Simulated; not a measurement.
# Se2Cr, LDA: a self-consistent calculation at fixed positions

Program: an electronic-structure code (development build), plane waves with its own PAW datasets. The cell is a crystal's, with a point defect. It was generated, and needn't be a real material.

## Input

Lengths are in Å, energies in eV and positions fractional. Keys for the starting density, mixing and convergence are left out.

```yaml
crystal:
  lattice:
    - [-0.006075, 3.920962, -0.025334]
    - [3.338622, -1.965743, 0.035128]
    - [-1.163733, 2.0115, -7.470452]
  atoms:
    - { symbol: Se, position: [0.757861, 0.698081, 0.193394] }
    - { symbol: Se, position: [0.189639, 0.251109, 0.8196] }
    - { symbol: Cr, position: [0.516552, 0.010558, 0.011297] }
kpoints:
  mp_grid: { grid: [5, 6, 3], shift: [0.0, 0.0, 0.5] }
magnetization:
  spin_polarized: false
scf:
  occupations: { method: fermi_dirac }
  lower_state_search: "off"
hamiltonian:
  pseudopotentials: { kind: paw }
  xc: lda
basis:
  ecutwfc: 420
```

## Result

- Free energy: -14088.5646 eV per cell, -4696.1882 eV per atom (its zero depends on the PAW datasets)
- Energy extrapolated to zero smearing: -14088.4551 eV per cell
- Valence electrons: 46
- k-points at the start of the run: 46
- Spin: not polarised

Electrons near each atom are the smooth valence density's integral over a sphere (radii in Å: Se 1.40, Cr 1.40). The spheres may overlap, only waves up to 11 Å⁻¹ are summed, and the values aren't ionic charges.

| Atom | Electrons |
|---|---|
| Se 1 | 14.86 |
| Se 2 | 14.83 |
| Cr 3 | 13.06 |

Long-wave Fourier components of the smooth valence density, as its integral over the cell times exp(-iG·r), in electrons:

| h k l | d, Å | Re | Im |
|---|---|---|---|
| 0 0 1 | 7.449 | 24.3 | -1.38 |
| 0 0 2 | 3.725 | -6.65 | -0.09 |
| 1 -1 1 | 3.355 | -9.52 | 1.07 |
| 1 0 0 | 3.336 | -5.00 | 1.88 |
| 0 1 0 | 3.292 | 6.05 | -1.29 |
| 1 0 1 | 3.236 | 12.6 | 4.52 |
| 1 -1 0 | 3.223 | 11.3 | 0.48 |
| 0 1 -1 | 3.208 | -11.9 | -4.38 |
| 1 -1 2 | 2.918 | -28.4 | 3.12 |
| 1 0 -1 | 2.884 | -25.9 | -3.20 |
| 0 1 1 | 2.847 | 26.4 | 0.85 |
| 1 0 2 | 2.700 | 2.69 | 3.07 |
| 0 1 -2 | 2.690 | -2.92 | -2.22 |
| 1 -1 -1 | 2.675 | 5.52 | 0.38 |

This state isn't known to be the ground state.
